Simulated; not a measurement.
# S, a composed functional: a self-consistent calculation at fixed positions

Program: an electronic-structure code (development build), plane waves with its own PAW datasets. The system is an isolated atom, molecule or cluster in a periodic box.

## Input

Lengths are in Å, energies in eV and positions fractional. Keys for the starting density, mixing and convergence are left out.

```yaml
crystal:
  lattice:
    - [11.699923, 0.0, 0.0]
    - [0.0, 11.560705, 0.0]
    - [0.0, 0.0, 8.919011]
  atoms:
    - { symbol: S, position: [0.539441, 0.437276, 0.198808] }
kpoints:
  mp_grid: { grid: [1, 1, 1], shift: [0.0, 0.0, 0.0] }
magnetization:
  spin_polarized: false
scf:
  occupations: { method: fermi_dirac, width: 0.0375 }
  lower_state_search: "off"
hamiltonian:
  pseudopotentials: { kind: paw }
  xc: { exchange: r2scan, correlation: pbesol }
basis:
  ecutwfc: 500
```

## Result

- Free energy: -903.9864 eV per cell, -903.9864 eV per atom (its zero depends on the PAW datasets)
- Energy extrapolated to zero smearing: -903.9148 eV per cell
- Valence electrons: 6
- k-points at the start of the run: 1
- Spin: not polarised

Electrons near each atom are the smooth valence density's integral over a sphere (radii in Å: S 1.32). The spheres may overlap, only waves up to 11 Å⁻¹ are summed, and the values aren't ionic charges.

| Atom | Electrons |
|---|---|
| S 1 | 4.71 |

Long-wave Fourier components of the smooth valence density, as its integral over the cell times exp(-iG·r), in electrons:

| h k l | d, Å | Re | Im |
|---|---|---|---|
| 1 0 0 | 11.700 | -5.48 | 1.39 |
| 0 1 0 | 11.561 | -5.21 | -2.17 |
| 0 0 1 | 8.919 | 1.71 | -5.13 |
| 1 1 0 | 8.223 | 5.26 | 0.78 |
| 1 -1 0 | 8.223 | 4.26 | -3.18 |
| 1 0 1 | 7.093 | -0.38 | 5.09 |
| 1 0 -1 | 7.093 | -2.75 | -4.29 |
| 0 1 1 | 7.062 | -3.34 | 3.84 |
| 0 1 -1 | 7.062 | 0.37 | -5.08 |
| 1 1 1 | 6.046 | 2.17 | -4.29 |
| 1 1 -1 | 6.046 | 0.84 | 4.73 |
| 1 -1 1 | 6.046 | -1.51 | -4.56 |
| 1 -1 -1 | 6.046 | 3.94 | 2.74 |
| 2 0 0 | 5.850 | 4.16 | -2.25 |

This state isn't known to be the ground state.
